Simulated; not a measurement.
# Yb4Pd8Si4, PBE: a self-consistent calculation at fixed positions

Program: an electronic-structure code (development build), plane waves with its own PAW datasets. The cell is strained, with displaced atoms. It was generated, and needn't be a real material.

## Input

Lengths are in Å, energies in eV and positions fractional. Keys for the starting density, mixing and convergence are left out.

```yaml
crystal:
  lattice:
    - [7.405462, 0.114988, 0.096574]
    - [0.111079, 6.773782, -0.081684]
    - [0.073204, -0.064096, 5.593788]
  atoms:
    - { symbol: Yb, position: [0.029315, 0.268841, 0.638999] }
    - { symbol: Yb, position: [0.471825, 0.770951, 0.141295] }
    - { symbol: Yb, position: [0.533259, 0.256064, 0.879904] }
    - { symbol: Yb, position: [0.939177, 0.743608, 0.365395] }
    - { symbol: Pd, position: [0.177532, 0.054016, 0.092559] }
    - { symbol: Pd, position: [0.319105, 0.9561, 0.60098] }
    - { symbol: Pd, position: [0.667864, 0.443338, 0.388954] }
    - { symbol: Pd, position: [0.810445, 0.562954, 0.910603] }
    - { symbol: Pd, position: [0.823883, 0.933757, 0.8787] }
    - { symbol: Pd, position: [0.693585, 0.032238, 0.397962] }
    - { symbol: Pd, position: [0.326331, 0.551198, 0.604396] }
    - { symbol: Pd, position: [0.172078, 0.432417, 0.128076] }
    - { symbol: Si, position: [0.355279, 0.270644, 0.342924] }
    - { symbol: Si, position: [0.123339, 0.734893, 0.885084] }
    - { symbol: Si, position: [0.859844, 0.252769, 0.120035] }
    - { symbol: Si, position: [0.609692, 0.760061, 0.653599] }
kpoints:
  mp_grid: { grid: [3, 3, 3], shift: [0.0, 0.5, 0.5] }
magnetization:
  spin_polarized: false
scf:
  occupations: { method: fermi_dirac }
  lower_state_search: "off"
hamiltonian:
  pseudopotentials: { kind: paw }
  xc: pbe
basis:
  ecutwfc: 420
```

## Result

- Free energy: -113518.6800 eV per cell, -7094.9175 eV per atom (its zero depends on the PAW datasets)
- Energy extrapolated to zero smearing: -113518.3505 eV per cell
- Valence electrons: 256
- k-points at the start of the run: 14
- Spin: not polarised

Electrons near each atom are the smooth valence density's integral over a sphere (radii in Å: Yb 1.40, Pd 1.40, Si 1.40). The spheres may overlap, only waves up to 11 Å⁻¹ are summed, and the values aren't ionic charges.

| Atom | Electrons |
|---|---|
| Yb 1 | 22.08 |
| Yb 2 | 22.11 |
| Yb 3 | 22.09 |
| Yb 4 | 22.14 |
| Pd 5 | 17.48 |
| Pd 6 | 17.37 |
| Pd 7 | 17.47 |
| Pd 8 | 17.55 |
| Pd 9 | 17.54 |
| Pd 10 | 17.48 |
| Pd 11 | 17.51 |
| Pd 12 | 17.66 |
| Si 13 | 3.97 |
| Si 14 | 3.56 |
| Si 15 | 3.66 |
| Si 16 | 3.73 |

Long-wave Fourier components of the smooth valence density, as its integral over the cell times exp(-iG·r), in electrons:

| h k l | d, Å | Re | Im |
|---|---|---|---|
| 1 0 0 | 7.401 | -1.18 | 5.57 |
| 0 1 0 | 6.770 | -0.66 | 1.34 |
| 0 0 1 | 5.591 | 1.09 | -2.99 |
| 1 1 0 | 5.078 | -10.9 | -1.89 |
| 1 -1 0 | 4.917 | 6.97 | 1.56 |
| 1 0 1 | 4.519 | -5.64 | 1.40 |
| 1 0 -1 | 4.405 | -9.14 | -1.89 |
| 0 1 -1 | 4.363 | -25.1 | -3.06 |
| 0 1 1 | 4.261 | 29.4 | -1.60 |
| 1 1 1 | 3.759 | -11.3 | 2.35 |
| 1 1 -1 | 3.759 | -9.26 | -8.15 |
| 1 -1 1 | 3.758 | 11.0 | -8.23 |
| 2 0 0 | 3.700 | -3.37 | 4.18 |
| 1 -1 -1 | 3.629 | 9.83 | -7.52 |

This state isn't known to be the ground state.
